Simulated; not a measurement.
# NiZn, PBE: a self-consistent calculation at fixed positions

Program: an electronic-structure code (development build), plane waves with its own PAW datasets. The cell is a known structure type with other elements put in, at an estimated volume. It was generated, and needn't be a real material.

## Input

Lengths are in Å, energies in eV and positions fractional. Keys for the starting density, mixing and convergence are left out.

```yaml
crystal:
  lattice:
    - [3.13900021, 0.0, 0.0]
    - [0.0, 3.13900021, 0.0]
    - [0.0, 0.0, 5.44093389]
  atoms:
    - { symbol: Ni, position: [0.0, 0.0, 0.0], spin: 2, spin_axis: [1.0, 0.0, 0.0] }
    - { symbol: Zn, position: [0.5, 0.5, 0.5] }
kpoints:
  mp_grid: { grid: [6, 6, 4], shift: [0.0, 0.0, 0.0] }
magnetization:
  noncollinear: true
  spin_orbit: false
  spin_spiral: { q: [0.0, 0.0, 0.5] }
scf:
  occupations: { method: gaussian, width: 0.0411 }
hamiltonian:
  pseudopotentials: { kind: paw }
  xc: pbe
basis:
  ecutwfc: 420
```

## Result

- Free energy: -9155.8530 eV per cell, -4577.9265 eV per atom (its zero depends on the PAW datasets)
- Energy extrapolated to zero smearing: -9155.8513 eV per cell
- Valence electrons: 30
- k-points at the start of the run: 30
- Spin: spinor wavefunctions

Electrons near each atom are the smooth valence density's integral over a sphere (radii in Å: Ni 1.38, Zn 1.40). The spheres may overlap, only waves up to 11 Å⁻¹ are summed, and the values aren't ionic charges. The spin moments are the program's own, under a smooth weight round each atom that overlaps its neighbours', so an atom can show some of a neighbour's spin and they needn't add up to the total. Each is in the spiral's frame at its atom.

| Atom | Electrons | Spin moment (x, y, z), μB |
|---|---|---|
| Ni 1 | 16.84 | 0.53, 0.00, 0.00 |
| Zn 2 | 10.75 | 0.00, 0.00, 0.00 |

Long-wave Fourier components of the smooth valence density, as its integral over the cell times exp(-iG·r), in electrons:

| h k l | d, Å | Re | Im |
|---|---|---|---|
| 0 0 1 | 5.441 | 5.83 | 0.00 |
| 0 1 0 | 3.139 | 5.25 | 0.00 |
| 1 0 0 | 3.139 | 5.25 | 0.00 |
| 0 0 2 | 2.720 | 20.8 | 0.00 |
| 0 1 1 | 2.719 | 20.8 | 0.00 |
| 0 1 -1 | 2.719 | 20.8 | 0.00 |
| 1 0 1 | 2.719 | 20.8 | 0.00 |
| 1 0 -1 | 2.719 | 20.8 | 0.00 |
| 1 1 0 | 2.220 | 18.4 | 0.00 |
| 1 -1 0 | 2.220 | 18.4 | 0.00 |
| 0 1 2 | 2.056 | 4.23 | 0.00 |
| 0 1 -2 | 2.056 | 4.23 | 0.00 |
| 1 0 2 | 2.056 | 4.23 | 0.00 |
| 1 0 -2 | 2.056 | 4.23 | 0.00 |

This state isn't known to be the ground state.
